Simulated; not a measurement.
# BrI2NLi6, a composed functional: a self-consistent calculation at fixed positions

Program: an electronic-structure code (development build), plane waves with its own PAW datasets. The cell is strained, with displaced atoms. It was generated, and needn't be a real material.

## Input

Lengths are in Å, energies in eV and positions fractional. Keys for the starting density, mixing and convergence are left out.

```yaml
crystal:
  lattice:
    - [-0.040485, 4.608102, 4.615256]
    - [4.689963, -0.105253, 4.680023]
    - [4.572701, 4.555607, 0.01201]
  atoms:
    - { symbol: Br, position: [0.001468, 0.002958, 0.998983] }
    - { symbol: I, position: [0.751722, 0.741223, 0.74752] }
    - { symbol: I, position: [0.24927, 0.248595, 0.248571] }
    - { symbol: "N", position: [0.500569, 0.487684, 0.499215] }
    - { symbol: Li, position: [0.679698, 0.314249, 0.684253] }
    - { symbol: Li, position: [0.690775, 0.309805, 0.321896] }
    - { symbol: Li, position: [0.325084, 0.692676, 0.3128] }
    - { symbol: Li, position: [0.307032, 0.684129, 0.694399] }
    - { symbol: Li, position: [0.671396, 0.683898, 0.317533] }
    - { symbol: Li, position: [0.318671, 0.326428, 0.671571] }
kpoints:
  mp_grid: { grid: [4, 4, 4], shift: [0.0, 0.5, 0.5] }
magnetization:
  spin_polarized: false
scf:
  occupations: { method: fermi_dirac }
  lower_state_search: "off"
hamiltonian:
  pseudopotentials: { kind: paw }
  xc: { exchange: r2scan, correlation: pbe }
basis:
  ecutwfc: 500
```

## Result

- Free energy: -19472.6723 eV per cell, -1947.2672 eV per atom (its zero depends on the PAW datasets)
- Energy extrapolated to zero smearing: -19472.6723 eV per cell
- Valence electrons: 64
- k-points at the start of the run: 32
- Spin: not polarised

Electrons near each atom are the smooth valence density's integral over a sphere (radii in Å: Br 1.40, I 1.40, N 1.02, Li 1.40). The spheres may overlap, only waves up to 11 Å⁻¹ are summed, and the values aren't ionic charges.

| Atom | Electrons |
|---|---|
| Br 1 | 6.15 |
| I 2 | 15.12 |
| I 3 | 15.12 |
| N 4 | 5.24 |
| Li 5 | 3.52 |
| Li 6 | 3.62 |
| Li 7 | 3.52 |
| Li 8 | 3.13 |
| Li 9 | 3.46 |
| Li 10 | 3.87 |

Long-wave Fourier components of the smooth valence density, as its integral over the cell times exp(-iG·r), in electrons:

| h k l | d, Å | Re | Im |
|---|---|---|---|
| 0 1 0 | 5.471 | -5.85 | -0.46 |
| 1 0 0 | 5.371 | -5.22 | -0.08 |
| 1 1 1 | 5.308 | -5.22 | -0.46 |
| 0 0 1 | 5.290 | -5.44 | 0.02 |
| 0 1 1 | 4.649 | -11.2 | -0.80 |
| 1 1 0 | 4.641 | -10.9 | -0.60 |
| 1 0 1 | 4.632 | -11.0 | -0.14 |
| 1 -1 0 | 3.338 | 28.3 | -0.83 |
| 1 2 1 | 3.312 | 28.4 | 1.95 |
| 0 1 -1 | 3.297 | 28.3 | 1.15 |
| 2 1 1 | 3.261 | 28.5 | 0.91 |
| 1 0 -1 | 3.258 | 28.0 | -0.67 |
| 1 1 2 | 3.227 | 27.8 | 1.94 |
| 0 2 1 | 2.844 | 0.47 | -0.54 |

This state isn't known to be the ground state.
